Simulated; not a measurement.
# Te4Sb2Ag2, r2SCAN: a self-consistent calculation at fixed positions

Program: an electronic-structure code (development build), plane waves with its own PAW datasets. The cell is a known structure type with other elements put in, at an estimated volume, with no exact symmetry. It was generated, and needn't be a real material.

## Input

Lengths are in Å, energies in eV and positions fractional. Keys for the starting density, mixing and convergence are left out.

```yaml
crystal:
  lattice:
    - [4.34915758, -0.04387955, -6.04774774]
    - [0.00100822, 4.34082481, 0.03174005]
    - [4.38148243, 0.04589599, 6.07060507]
  atoms:
    - { symbol: Te, position: [0.001412, 0.996377, 0.007396] }
    - { symbol: Te, position: [0.503202, 0.996588, 0.498767] }
    - { symbol: Te, position: [0.998262, 0.504144, 0.496102] }
    - { symbol: Te, position: [0.49845, 0.502308, 0.002717] }
    - { symbol: Sb, position: [0.245756, 0.008641, 0.751024] }
    - { symbol: Sb, position: [0.754881, 0.991109, 0.255856] }
    - { symbol: Ag, position: [0.247023, 0.500065, 0.251027] }
    - { symbol: Ag, position: [0.753657, 0.490453, 0.754478] }
kpoints:
  mp_grid: { grid: [3, 4, 3], shift: [0.0, 0.5, 0.5] }
magnetization:
  spin_polarized: false
scf:
  occupations: { method: gaussian, width: 0.1383 }
  lower_state_search: "off"
hamiltonian:
  pseudopotentials: { kind: paw }
  xc: r2scan
basis:
  ecutwfc: 500
```

## Result

- Free energy: -56185.7210 eV per cell, -7023.2151 eV per atom (its zero depends on the PAW datasets)
- Energy extrapolated to zero smearing: -56185.7054 eV per cell
- Valence electrons: 132
- k-points at the start of the run: 18
- Spin: not polarised

Electrons near each atom are the smooth valence density's integral over a sphere (radii in Å: Te 1.40, Sb 1.40, Ag 1.40). The spheres may overlap, only waves up to 11 Å⁻¹ are summed, and the values aren't ionic charges.

| Atom | Electrons |
|---|---|
| Te 1 | 14.06 |
| Te 2 | 14.05 |
| Te 3 | 14.08 |
| Te 4 | 14.05 |
| Sb 5 | 12.92 |
| Sb 6 | 12.95 |
| Ag 7 | 17.91 |
| Ag 8 | 17.89 |

Long-wave Fourier components of the smooth valence density, as the integral over the cell of the density times exp(-iG·r), in electrons:

| h k l | d, Å | Re | Im |
|---|---|---|---|
| 0 0 1 | 7.101 | -0.03 | -1.36 |
| 1 0 0 | 7.066 | 1.47 | 0.17 |
| 1 0 -1 | 6.059 | 8.60 | -0.03 |
| 1 0 1 | 4.365 | -8.41 | -1.08 |
| 0 1 0 | 4.340 | -8.45 | 0.12 |
| 0 1 1 | 3.718 | 1.38 | -0.26 |
| 1 -1 0 | 3.712 | 0.24 | 0.02 |
| 0 1 -1 | 3.689 | -2.63 | -0.06 |
| 1 1 0 | 3.685 | -0.27 | 0.26 |
| 1 0 -2 | 3.673 | 0.03 | 0.42 |
| 2 0 -1 | 3.658 | 0.03 | 1.26 |
| 1 -1 -1 | 3.553 | -5.23 | 0.24 |
| 0 0 2 | 3.551 | -5.28 | 1.16 |
| 2 0 0 | 3.533 | -5.24 | 0.01 |

This state isn't known to be the ground state.
